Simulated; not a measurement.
# Cr3Sb4SnSe2, a composed functional: a self-consistent calculation at fixed positions

Program: an electronic-structure code (development build), plane waves with its own PAW datasets. The cell is a stack of two films. It was generated, and needn't be a real material.

## Input

Lengths are in Å, energies in eV and positions fractional. Keys for the starting density, mixing and convergence are left out.

```yaml
crystal:
  lattice:
    - [3.654213, -0.065389, 0.046693]
    - [-0.106964, 5.87226, -0.066773]
    - [0.128675, -0.112489, 10.753665]
  atoms:
    - { symbol: Cr, position: [0.397216, 0.855111, 0.214351], spin: 3.0 }
    - { symbol: Cr, position: [0.858922, 0.346827, 0.499608], spin: 3.0 }
    - { symbol: Cr, position: [0.330496, 0.860398, 0.509918], spin: 3.0 }
    - { symbol: Sb, position: [0.881688, 0.702044, 0.369858] }
    - { symbol: Sb, position: [0.861723, 0.977285, 0.064202] }
    - { symbol: Sb, position: [0.36852, 0.162602, 0.354867] }
    - { symbol: Sb, position: [0.321342, 0.541204, 0.071412] }
    - { symbol: Sn, position: [0.505265, 0.394064, 0.696871] }
    - { symbol: Se, position: [0.983628, 0.628729, 0.792022] }
    - { symbol: Se, position: [0.4967, 0.134457, 0.892394] }
kpoints:
  mp_grid: { grid: [5, 3, 2], shift: [0.0, 0.0, 0.5] }
magnetization:
  spin_polarized: true
scf:
  occupations: { method: fermi_dirac }
hamiltonian:
  pseudopotentials: { kind: paw }
  xc: { exchange: { slater: 0.7, rpbe: 0.3 }, correlation: pbesol }
basis:
  ecutwfc: 420
```

## Result

- Free energy: -52060.1692 eV per cell, -5206.0169 eV per atom (its zero depends on the PAW datasets)
- Energy extrapolated to zero smearing: -52060.0239 eV per cell
- Valence electrons: 148
- k-points at the start of the run: 15
- Spin: collinear
- Total spin moment of the cell: about 1.6 μB

Electrons near each atom are the smooth valence density's integral over a sphere (radii in Å: Cr 1.40, Sb 1.40, Sn 1.40, Se 1.40). The spheres may overlap, only waves up to 11 Å⁻¹ are summed, and the values aren't ionic charges. The spin moments are the program's own, from other spheres that don't overlap.

| Atom | Electrons | Spin moment, μB |
|---|---|---|
| Cr 1 | 14.00 | 1.09 |
| Cr 2 | 13.36 | -2.58 |
| Cr 3 | 13.26 | 2.86 |
| Sb 4 | 13.43 | -0.03 |
| Sb 5 | 13.22 | -0.01 |
| Sb 6 | 13.45 | 0.02 |
| Sb 7 | 13.06 | -0.01 |
| Sn 8 | 12.50 | 0.01 |
| Se 9 | 15.03 | -0.03 |
| Se 10 | 15.01 | 0.02 |

Long-wave Fourier components of the smooth valence density, as its integral over the cell times exp(-iG·r), in electrons:

| h k l | d, Å | Re | Im |
|---|---|---|---|
| 0 0 1 | 10.749 | -4.76 | -8.73 |
| 0 1 0 | 5.868 | 1.99 | 7.87 |
| 0 0 2 | 5.375 | 7.46 | 12.8 |
| 0 1 -1 | 5.197 | -6.94 | 23.0 |
| 0 1 1 | 5.106 | 21.8 | -18.1 |
| 0 1 -2 | 4.006 | 2.15 | -16.8 |
| 0 1 2 | 3.922 | 17.1 | -1.73 |
| 1 0 0 | 3.652 | -13.6 | -8.05 |
| 0 0 3 | 3.583 | -10.4 | -22.5 |
| 1 0 1 | 3.483 | -14.0 | 0.81 |
| 1 0 -1 | 3.432 | 3.20 | -4.15 |
| 1 -1 0 | 3.151 | -21.2 | -23.5 |
| 0 1 -3 | 3.087 | -13.2 | -31.1 |
| 1 0 2 | 3.055 | 0.92 | 7.34 |

A later search on this cell and these settings reached a state 2.7 meV per atom lower, so the state above isn't the ground state.
